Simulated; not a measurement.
# Os2B4, PBE: a self-consistent calculation at fixed positions

Program: an electronic-structure code (development build), plane waves with its own PAW datasets. The cell is strained, with displaced atoms. It was generated, and needn't be a real material.

## Input

Lengths are in Å, energies in eV and positions fractional. Keys for the starting density, mixing and convergence are left out.

```yaml
crystal:
  lattice:
    - [4.608071, 0.013433, 0.0046]
    - [0.008236, 2.818854, -0.00676]
    - [0.004022, -0.009641, 3.999744]
  atoms:
    - { symbol: Os, position: [0.270136, 0.267908, 0.114434] }
    - { symbol: Os, position: [0.713199, 0.774085, 0.836585] }
    - { symbol: B, position: [0.058542, 0.177537, 0.616568] }
    - { symbol: B, position: [0.433317, 0.287331, 0.66732] }
    - { symbol: B, position: [0.586953, 0.75901, 0.40055] }
    - { symbol: B, position: [0.931235, 0.709096, 0.366424] }
kpoints:
  mp_grid: { grid: [4, 6, 5], shift: [0.5, 0.5, 0.5] }
magnetization:
  spin_polarized: true
  magnetic_field: 3.01
scf:
  occupations: { method: cold, width: 0.0734 }
hamiltonian:
  pseudopotentials: { kind: paw }
  xc: pbe
basis:
  ecutwfc: 420
```

## Result

- Free energy: -23391.1300 eV per cell, -3898.5217 eV per atom (its zero depends on the PAW datasets)
- Energy extrapolated to zero smearing: -23391.1297 eV per cell
- Valence electrons: 44
- k-points at the start of the run: 60
- Spin: collinear, with every site's spin moment under 0.01 μB

Electrons near each atom are the smooth valence density's integral over a sphere (radii in Å: Os 1.40, B 1.15). The spheres may overlap, only waves up to 11 Å⁻¹ are summed, and the values aren't ionic charges.

| Atom | Electrons |
|---|---|
| Os 1 | 15.50 |
| Os 2 | 15.90 |
| B 3 | 3.44 |
| B 4 | 4.00 |
| B 5 | 3.90 |
| B 6 | 3.59 |

Long-wave Fourier components of the smooth valence density, as the integral over the cell of the density times exp(-iG·r), in electrons:

| h k l | d, Å | Re | Im |
|---|---|---|---|
| 1 0 0 | 4.608 | -4.27 | 0.12 |
| 0 0 1 | 4.000 | 9.21 | 2.67 |
| 1 0 1 | 3.024 | -14.1 | -4.23 |
| 1 0 -1 | 3.018 | 9.65 | -1.05 |
| 0 1 0 | 2.819 | 0.33 | 0.11 |
| 1 1 0 | 2.411 | -14.9 | 1.07 |
| 1 -1 0 | 2.398 | 15.2 | 2.26 |
| 0 1 -1 | 2.309 | 7.36 | -3.47 |
| 2 0 0 | 2.304 | -10.0 | -1.34 |
| 0 1 1 | 2.299 | -7.58 | -0.36 |
| 1 1 -1 | 2.068 | -7.25 | 1.74 |
| 1 1 1 | 2.062 | -4.98 | 0.23 |
| 1 -1 1 | 2.062 | 3.96 | 2.00 |
| 1 -1 -1 | 2.052 | 7.43 | -0.28 |

This state isn't known to be the ground state.
